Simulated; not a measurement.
# P2O7Cu2, r2SCAN +U: a self-consistent calculation at fixed positions

Program: an electronic-structure code (development build), plane waves with its own PAW datasets. The cell is a slab in vacuum. It was generated, and needn't be a real material.

## Input

Lengths are in Å, energies in eV and positions fractional. Keys for the starting density, mixing and convergence are left out.

```yaml
crystal:
  lattice:
    - [4.480207, 0.0, 0.0]
    - [-0.181927, 7.891713, 0.0]
    - [0.0, 0.0, 19.71668687]
  atoms:
    - { symbol: P, position: [0.180381, 0.943881, 0.50758446], spin: 0.0 }
    - { symbol: P, position: [0.115864, 0.420462, 0.53256054], spin: 0.0 }
    - { symbol: O, position: [0.056895, 0.922832, 0.43110691], spin: 0.0 }
    - { symbol: O, position: [0.419402, 0.084512, 0.50001453], spin: 0.0 }
    - { symbol: O, position: [0.896343, 0.601209, 0.5473172], spin: 0.0 }
    - { symbol: O, position: [0.905501, 0.267036, 0.52668442], spin: 0.0 }
    - { symbol: O, position: [0.381186, 0.783948, 0.50918561], spin: 0.0 }
    - { symbol: O, position: [0.981951, 0.942325, 0.56889309], spin: 0.0 }
    - { symbol: O, position: [0.286059, 0.45714, 0.48000367], spin: 0.0 }
    - { symbol: Cu, position: [0.500068, 0.255744, 0.44461108], spin: 1.0 }
    - { symbol: Cu, position: [0.574082, 0.650475, 0.43759868], spin: 1.0 }
kpoints:
  mp_grid: { grid: [4, 3, 1], shift: [0.0, 0.0, 0.0] }
magnetization:
  spin_polarized: true
scf:
  occupations: { method: fermi_dirac }
hamiltonian:
  pseudopotentials: { kind: paw }
  xc: r2scan
  hubbard: { projectors: atomic, sites: [{ species: Cu, l: d, u_eff: 3.04 }] }
efield:
  axis: 3
  dipole_correction: true
basis:
  ecutwfc: 500
```

## Result

- Free energy: -18747.7887 eV per cell, -1704.3444 eV per atom (its zero depends on the PAW datasets)
- Energy extrapolated to zero smearing: -18747.7248 eV per cell
- Valence electrons: 90
- k-points at the start of the run: 7
- Spin: collinear
- Total spin moment of the cell: about 2.0 μB

Electrons near each atom are the smooth valence density's integral over a sphere (radii in Å: P 1.39, O 0.95, Cu 1.40). The spheres may overlap, only waves up to 11 Å⁻¹ are summed, and the values aren't ionic charges. The spin moments are the program's own, from other spheres that don't overlap.

| Atom | Electrons | Spin moment, μB |
|---|---|---|
| P 1 | 9.45 | -0.02 |
| P 2 | 8.63 | -0.01 |
| O 3 | 5.66 | 0.34 |
| O 4 | 5.92 | 0.19 |
| O 5 | 5.48 | 0.24 |
| O 6 | 5.78 | 0.02 |
| O 7 | 5.74 | 0.45 |
| O 8 | 5.75 | 0.28 |
| O 9 | 6.17 | 0.00 |
| Cu 10 | 18.72 | 0.13 |
| Cu 11 | 18.11 | 0.11 |

Long-wave Fourier components of the smooth valence density, as its integral over the cell times exp(-iG·r), in electrons:

| h k l | d, Å | Re | Im |
|---|---|---|---|
| 0 0 1 | 19.717 | -85.0 | -9.91 |
| 0 0 2 | 9.858 | 71.0 | 18.0 |
| 0 1 0 | 7.892 | -4.67 | -0.16 |
| 0 1 1 | 7.327 | 3.99 | 3.74 |
| 0 1 -1 | 7.327 | 5.10 | -2.37 |
| 0 0 3 | 6.572 | -50.8 | -22.8 |
| 0 1 2 | 6.161 | -2.90 | -7.66 |
| 0 1 -2 | 6.161 | -5.32 | 3.51 |
| 0 1 3 | 5.050 | 1.23 | 11.1 |
| 0 1 -3 | 5.050 | 5.27 | -3.29 |
| 0 0 4 | 4.929 | 28.3 | 23.8 |
| 1 0 0 | 4.479 | -18.7 | -3.27 |
| 1 0 1 | 4.368 | 18.1 | 17.3 |
| 1 0 -1 | 4.368 | 17.6 | -9.94 |

This state isn't known to be the ground state.
